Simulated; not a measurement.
# SSi, a composed functional: a self-consistent calculation at fixed positions

Program: an electronic-structure code (development build), plane waves with its own PAW datasets. The cell is a known structure type with other elements put in, at an estimated volume. It was generated, and needn't be a real material.

## Input

Lengths are in Å, energies in eV and positions fractional. Keys for the starting density, mixing and convergence are left out.

```yaml
crystal:
  lattice:
    - [3.194176, 0.0, 0.0]
    - [0.0, 3.194176, 0.0]
    - [0.0, 0.0, 3.194176]
  atoms:
    - { symbol: S, position: [0.5, 0.5, 0.5] }
    - { symbol: Si, position: [0.0, 0.0, 0.0] }
kpoints:
  mp_grid: { grid: [4, 4, 4], shift: [0, 0, 0] }
magnetization:
  spin_polarized: false
scf:
  occupations: { method: fermi_dirac, width: 0.0635 }
hamiltonian:
  pseudopotentials: { kind: paw }
  xc:
    exchange: pbe
    correlation: pbe
    exx: [{ coeff: 0.363, omega: 0.623 }, { coeff: 0.11 }]
basis:
  ecutwfc: 420
```

## Result

The hybrid ran on the mesh above. Its free energy and density were then corrected to a 6×6×6 mesh, by adding the change that a PBE run showed between the two meshes.

- Free energy: -1538.0229 eV per cell, -769.0114 eV per atom (its zero depends on the PAW datasets)
- Valence electrons: 10
- k-points at the start of the run: 10
- Spin: not polarised

Electrons near each atom are the smooth valence density's integral over a sphere (radii in Å: S 1.32, Si 1.40). The spheres may overlap, only waves up to 11 Å⁻¹ are summed, and the values aren't ionic charges.

| Atom | Electrons |
|---|---|
| S 1 | 5.28 |
| Si 2 | 2.84 |

Long-wave Fourier components of the smooth valence density, as the integral over the cell of the density times exp(-iG·r), in electrons:

| h k l | d, Å | Re | Im |
|---|---|---|---|
| 0 0 1 | 3.194 | -1.76 | 0.00 |
| 0 1 0 | 3.194 | -1.76 | 0.00 |
| 1 0 0 | 3.194 | -1.76 | 0.00 |
| 0 1 1 | 2.259 | 1.51 | 0.00 |
| 0 1 -1 | 2.259 | 1.51 | 0.00 |
| 1 0 1 | 2.259 | 1.51 | 0.00 |
| 1 0 -1 | 2.259 | 1.51 | 0.00 |
| 1 1 0 | 2.259 | 1.51 | 0.00 |
| 1 -1 0 | 2.259 | 1.51 | 0.00 |
| 1 1 1 | 1.844 | -0.53 | 0.00 |
| 1 1 -1 | 1.844 | -0.53 | 0.00 |
| 1 -1 1 | 1.844 | -0.53 | 0.00 |
| 1 -1 -1 | 1.844 | -0.53 | 0.00 |
| 0 0 2 | 1.597 | -0.12 | 0.00 |

This state isn't known to be the ground state.
